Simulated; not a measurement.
# PdCe7O16, PBE: a self-consistent calculation at fixed positions

Program: an electronic-structure code (development build), plane waves with its own PAW datasets. The cell is a crystal's, with a point defect. It was generated, and needn't be a real material.

## Input

Lengths are in Å, energies in eV and positions fractional. Keys for the starting density, mixing and convergence are left out.

```yaml
crystal:
  lattice:
    - [0.0, 5.41942818, 5.41942818]
    - [5.41942818, 0.0, 5.41942818]
    - [5.41942818, 5.41942818, 0.0]
  atoms:
    - { symbol: Pd, position: [0.0, 0.0, 0.0], spin: 2.0 }
    - { symbol: Ce, position: [0.0, 0.0, 0.5] }
    - { symbol: Ce, position: [0.0, 0.5, 0.0] }
    - { symbol: Ce, position: [0.0, 0.5, 0.5] }
    - { symbol: Ce, position: [0.5, 0.0, 0.0] }
    - { symbol: Ce, position: [0.5, 0.0, 0.5] }
    - { symbol: Ce, position: [0.5, 0.5, 0.0] }
    - { symbol: Ce, position: [0.5, 0.5, 0.5] }
    - { symbol: O, position: [0.126029474, 0.126029474, 0.126029474] }
    - { symbol: O, position: [0.126029474, 0.126029474, 0.621911577] }
    - { symbol: O, position: [0.126029474, 0.621911577, 0.126029474] }
    - { symbol: O, position: [0.125, 0.625, 0.625] }
    - { symbol: O, position: [0.621911577, 0.126029474, 0.126029474] }
    - { symbol: O, position: [0.625, 0.125, 0.625] }
    - { symbol: O, position: [0.625, 0.625, 0.125] }
    - { symbol: O, position: [0.625, 0.625, 0.625] }
    - { symbol: O, position: [0.375, 0.375, 0.375] }
    - { symbol: O, position: [0.375, 0.375, 0.875] }
    - { symbol: O, position: [0.375, 0.875, 0.375] }
    - { symbol: O, position: [0.378088423, 0.873970526, 0.873970526] }
    - { symbol: O, position: [0.875, 0.375, 0.375] }
    - { symbol: O, position: [0.873970526, 0.378088423, 0.873970526] }
    - { symbol: O, position: [0.873970526, 0.873970526, 0.378088423] }
    - { symbol: O, position: [0.873970526, 0.873970526, 0.873970526] }
kpoints:
  mp_grid: { grid: [3, 3, 3], shift: [0.0, 0.0, 0.0] }
magnetization:
  spin_polarized: true
scf:
  occupations: { method: fermi_dirac, width: 0.0484 }
hamiltonian:
  pseudopotentials: { kind: paw }
  xc: pbe
basis:
  ecutwfc: 420
total_charge: -2
```

## Result

- Free energy: -62087.7797 eV per cell, -2586.9908 eV per atom (its zero depends on the PAW datasets)
- Energy extrapolated to zero smearing: -62087.7346 eV per cell
- Valence electrons: 200
- k-points at the start of the run: 4
- Spin: collinear
- Total spin moment of the cell: about 2.0 μB

Electrons near each atom are the smooth valence density's integral over a sphere (radii in Å: Pd 1.40, Ce 1.40, O 0.95). The spheres may overlap, only waves up to 11 Å⁻¹ are summed, and the values aren't ionic charges. The spin moments are the program's own, from other spheres that don't overlap.

| Atom | Electrons | Spin moment, μB |
|---|---|---|
| Pd 1 | 16.89 | 1.20 |
| Ce 2 | 9.54 | -0.01 |
| Ce 3 | 9.54 | -0.01 |
| Ce 4 | 9.54 | -0.01 |
| Ce 5 | 9.54 | -0.01 |
| Ce 6 | 9.54 | -0.01 |
| Ce 7 | 9.54 | -0.01 |
| Ce 8 | 9.53 | -0.02 |
| O 9 | 5.66 | 0.09 |
| O 10 | 5.66 | 0.09 |
| O 11 | 5.66 | 0.09 |
| O 12 | 5.72 | 0.01 |
| O 13 | 5.66 | 0.09 |
| O 14 | 5.72 | 0.01 |
| O 15 | 5.72 | 0.01 |
| O 16 | 5.72 | 0.01 |
| O 17 | 5.72 | 0.01 |
| O 18 | 5.72 | 0.01 |
| O 19 | 5.72 | 0.01 |
| O 20 | 5.66 | 0.09 |
| O 21 | 5.72 | 0.01 |
| O 22 | 5.66 | 0.09 |
| O 23 | 5.66 | 0.09 |
| O 24 | 5.66 | 0.09 |

Long-wave Fourier components of the smooth valence density, as its integral over the cell times exp(-iG·r), in electrons:

| h k l | d, Å | Re | Im |
|---|---|---|---|
| 0 0 1 | 6.258 | 6.46 | 0.00 |
| 0 1 0 | 6.258 | 6.46 | 0.00 |
| 1 0 0 | 6.258 | 6.46 | 0.00 |
| 1 1 1 | 6.258 | 6.46 | 0.00 |
| 0 1 1 | 5.419 | 6.28 | 0.00 |
| 1 0 1 | 5.419 | 6.28 | 0.00 |
| 1 1 0 | 5.419 | 6.28 | 0.00 |
| 0 1 -1 | 3.832 | 7.06 | 0.00 |
| 1 0 -1 | 3.832 | 7.06 | 0.00 |
| 1 1 2 | 3.832 | 7.06 | 0.00 |
| 1 2 1 | 3.832 | 7.06 | 0.00 |
| 1 -1 0 | 3.832 | 7.06 | 0.00 |
| 2 1 1 | 3.832 | 7.06 | 0.00 |
| 0 1 2 | 3.268 | 6.98 | 0.00 |

This state isn't known to be the ground state. An open f shell has many self-consistent states, and a run often ends in a higher one.
